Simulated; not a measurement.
# Yb3AgSn3Ge2, r2SCAN: a self-consistent calculation at fixed positions

Program: an electronic-structure code (development build), plane waves with its own PAW datasets. The cell is a known structure type with other elements put in, at an estimated volume. It was generated, and needn't be a real material.

## Input

Lengths are in Å, energies in eV and positions fractional. Keys for the starting density, mixing and convergence are left out.

```yaml
crystal:
  lattice:
    - [7.384255, 0.0, 0.0]
    - [-3.692128, 6.394957, 0.0]
    - [0.0, 0.0, 4.462673]
  atoms:
    - { symbol: Yb, position: [0.4197, 0.0, 0.5] }
    - { symbol: Yb, position: [0.5803, 0.5803, 0.5] }
    - { symbol: Yb, position: [0.0, 0.4197, 0.5] }
    - { symbol: Ag, position: [0.0, 0.0, 0.5] }
    - { symbol: Sn, position: [0.7512, 0.0, 0.0] }
    - { symbol: Sn, position: [0.2488, 0.2488, 0.0] }
    - { symbol: Sn, position: [0.0, 0.7512, 0.0] }
    - { symbol: Ge, position: [0.3333, 0.6667, 0.0] }
    - { symbol: Ge, position: [0.6667, 0.3333, 0.0] }
kpoints:
  mp_grid: { grid: [3, 3, 4], shift: [0.0, 0.0, 0.5] }
magnetization:
  spin_polarized: false
scf:
  occupations: { method: fermi_dirac, width: 0.0838 }
  lower_state_search: standard
hamiltonian:
  pseudopotentials: { kind: paw }
  xc: r2scan
basis:
  ecutwfc: 500
```

## Result

- Free energy: -75748.0185 eV per cell, -8416.4465 eV per atom (its zero depends on the PAW datasets)
- Energy extrapolated to zero smearing: -75747.9409 eV per cell
- Valence electrons: 161
- k-points at the start of the run: 8
- Spin: not polarised

Electrons near each atom are the smooth valence density's integral over a sphere (radii in Å: Yb 1.40, Ag 1.40, Sn 1.40, Ge 1.40). The spheres may overlap, only waves up to 11 Å⁻¹ are summed, and the values aren't ionic charges.

| Atom | Electrons |
|---|---|
| Yb 1 | 22.02 |
| Yb 2 | 22.02 |
| Yb 3 | 22.02 |
| Ag 4 | 18.22 |
| Sn 5 | 12.30 |
| Sn 6 | 12.30 |
| Sn 7 | 12.30 |
| Ge 8 | 12.98 |
| Ge 9 | 12.98 |

Long-wave Fourier components of the smooth valence density, as its integral over the cell times exp(-iG·r), in electrons:

| h k l | d, Å | Re | Im |
|---|---|---|---|
| 0 1 0 | 6.395 | 0.57 | 0.00 |
| 1 0 0 | 6.395 | 0.57 | 0.00 |
| 1 -1 0 | 6.395 | 0.56 | 0.00 |
| 0 0 1 | 4.463 | -19.5 | 0.00 |
| 1 1 0 | 3.692 | 4.37 | -14.2 |
| 2 -1 0 | 3.692 | 4.37 | 14.2 |
| 1 -2 0 | 3.692 | 4.37 | -14.2 |
| 0 1 1 | 3.660 | -1.73 | 0.00 |
| 0 1 -1 | 3.660 | -1.73 | 0.00 |
| 1 0 1 | 3.660 | -1.73 | 0.00 |
| 1 0 -1 | 3.660 | -1.73 | 0.00 |
| 1 -1 1 | 3.660 | -1.74 | 0.00 |
| 1 -1 -1 | 3.660 | -1.74 | 0.00 |
| 0 2 0 | 3.197 | 29.7 | 0.00 |

This state isn't known to be the ground state.
